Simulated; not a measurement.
# Na2C4Ag2N4, a composed functional: a self-consistent calculation at fixed positions

Program: an electronic-structure code (development build), plane waves with its own PAW datasets. The cell is strained, with displaced atoms. It was generated, and needn't be a real material.

## Input

Lengths are in Å, energies in eV and positions fractional. Keys for the starting density, mixing and convergence are left out.

```yaml
crystal:
  lattice:
    - [-0.094019, 3.703961, 0.050249]
    - [3.395358, -1.935254, -0.067918]
    - [0.858018, -0.25051, -17.923266]
  atoms:
    - { symbol: Na, position: [0.977467, 0.008373, 0.248337] }
    - { symbol: Na, position: [0.038829, 0.004839, 0.752277] }
    - { symbol: C, position: [0.791269, 0.372246, 0.890306] }
    - { symbol: C, position: [0.41651, 0.616601, 0.608779] }
    - { symbol: C, position: [0.211038, 0.605771, 0.106486] }
    - { symbol: C, position: [0.557232, 0.370432, 0.392504] }
    - { symbol: Ag, position: [0.526624, 0.519722, 0.50517] }
    - { symbol: Ag, position: [0.999531, 0.499783, 0.995992] }
    - { symbol: "N", position: [0.698634, 0.325375, 0.821832] }
    - { symbol: "N", position: [0.388036, 0.680474, 0.671893] }
    - { symbol: "N", position: [0.319299, 0.685549, 0.174469] }
    - { symbol: "N", position: [0.634171, 0.337749, 0.328628] }
kpoints:
  mp_grid: { grid: [6, 5, 1], shift: [0.5, 0.5, 0.5] }
magnetization:
  spin_polarized: false
scf:
  occupations: { method: cold, width: 0.0124 }
  lower_state_search: "off"
hamiltonian:
  pseudopotentials: { kind: paw }
  xc: { exchange: r2scan, correlation: pbesol }
basis:
  ecutwfc: 500
```

## Result

- Free energy: -20758.0592 eV per cell, -1729.8383 eV per atom (its zero depends on the PAW datasets)
- Energy extrapolated to zero smearing: -20758.0592 eV per cell
- Valence electrons: 92
- k-points at the start of the run: 15
- Spin: not polarised

Electrons near each atom are the smooth valence density's integral over a sphere (radii in Å: Na 1.40, C 1.06, Ag 1.40, N 1.02). The spheres may overlap, only waves up to 11 Å⁻¹ are summed, and the values aren't ionic charges.

| Atom | Electrons |
|---|---|
| Na 1 | 8.21 |
| Na 2 | 8.23 |
| C 3 | 4.24 |
| C 4 | 4.50 |
| C 5 | 4.15 |
| C 6 | 4.34 |
| Ag 7 | 18.14 |
| Ag 8 | 18.18 |
| N 9 | 5.11 |
| N 10 | 5.26 |
| N 11 | 5.07 |
| N 12 | 5.20 |

Long-wave Fourier components of the smooth valence density, as its integral over the cell times exp(-iG·r), in electrons:

| h k l | d, Å | Re | Im |
|---|---|---|---|
| 0 0 1 | 17.906 | -0.07 | 1.22 |
| 0 0 2 | 8.953 | 10.9 | -0.30 |
| 0 0 3 | 5.969 | -0.41 | 2.43 |
| 0 0 4 | 4.477 | 29.3 | -0.79 |
| 0 0 5 | 3.581 | 1.75 | 4.08 |
| 0 1 0 | 3.340 | -27.1 | 0.97 |
| 0 1 1 | 3.319 | 0.16 | -2.39 |
| 1 -1 0 | 3.305 | 4.14 | -0.18 |
| 1 -1 -1 | 3.281 | -32.6 | 1.11 |
| 0 1 -1 | 3.248 | 0.34 | -1.05 |
| 1 -1 1 | 3.220 | -31.8 | 0.58 |
| 0 1 2 | 3.192 | -20.9 | 2.16 |
| 1 0 0 | 3.171 | 2.68 | 1.67 |
| 1 -1 -2 | 3.155 | -26.4 | 1.27 |

This state isn't known to be the ground state.
